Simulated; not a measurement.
# SrBaNO4, a composed functional: a self-consistent calculation at fixed positions

Program: an electronic-structure code (development build), plane waves with its own PAW datasets. The cell is a crystal's, with a point defect. It was generated, and needn't be a real material.

## Input

Lengths are in Å, energies in eV and positions fractional. Keys for the starting density, mixing and convergence are left out.

```yaml
crystal:
  lattice:
    - [0.075169, 3.759496, 0.066767]
    - [3.75566, 0.075169, -0.038837]
    - [1.979132, 1.807791, -6.204158]
  atoms:
    - { symbol: Sr, position: [0.338195, 0.35473, 0.305531] }
    - { symbol: Ba, position: [0.640834, 0.632394, 0.723938] }
    - { symbol: "N", position: [0.999032, 0.006387, 0.01903] }
    - { symbol: O, position: [0.461487, 0.969827, 0.016347] }
    - { symbol: O, position: [0.001973, 0.508516, 0.981879] }
    - { symbol: O, position: [0.158689, 0.174344, 0.669382] }
    - { symbol: O, position: [0.832292, 0.836769, 0.331437] }
kpoints:
  mp_grid: { grid: [5, 5, 3], shift: [0.5, 0.5, 0.0] }
magnetization:
  spin_polarized: false
scf:
  occupations: { method: fermi_dirac }
  lower_state_search: "off"
hamiltonian:
  pseudopotentials: { kind: paw }
  xc: { exchange: r2scan, correlation: pbe }
basis:
  ecutwfc: 500
```

## Result

- Free energy: -12173.3643 eV per cell, -1739.0520 eV per atom (its zero depends on the PAW datasets)
- Energy extrapolated to zero smearing: -12173.2956 eV per cell
- Valence electrons: 49
- k-points at the start of the run: 38
- Spin: not polarised

Electrons near each atom are the smooth valence density's integral over a sphere (radii in Å: Sr 1.40, Ba 1.40, N 1.02, O 0.95). The spheres may overlap, only waves up to 11 Å⁻¹ are summed, and the values aren't ionic charges.

| Atom | Electrons |
|---|---|
| Sr 1 | 8.16 |
| Ba 2 | 7.56 |
| N 3 | 4.28 |
| O 4 | 5.55 |
| O 5 | 5.54 |
| O 6 | 5.61 |
| O 7 | 5.57 |

Long-wave Fourier components of the smooth valence density, as its integral over the cell times exp(-iG·r), in electrons:

| h k l | d, Å | Re | Im |
|---|---|---|---|
| 0 0 1 | 6.214 | 6.09 | -0.49 |
| 1 0 0 | 3.631 | 2.79 | -2.30 |
| 0 1 1 | 3.614 | 2.71 | 0.55 |
| 0 1 0 | 3.571 | 1.66 | -0.18 |
| 1 0 1 | 3.560 | 1.79 | 0.58 |
| 0 0 2 | 3.107 | -0.30 | 1.28 |
| 1 0 -1 | 2.834 | 1.24 | -1.21 |
| 0 1 2 | 2.812 | 1.01 | -1.77 |
| 0 1 -1 | 2.752 | 0.53 | 2.70 |
| 1 0 2 | 2.734 | 0.48 | -0.26 |
| 1 1 1 | 2.710 | 9.99 | -1.89 |
| 1 -1 0 | 2.602 | 9.13 | 0.57 |
| 1 1 0 | 2.494 | -10.3 | -0.26 |
| 1 1 2 | 2.475 | -10.5 | -3.25 |

This state isn't known to be the ground state.
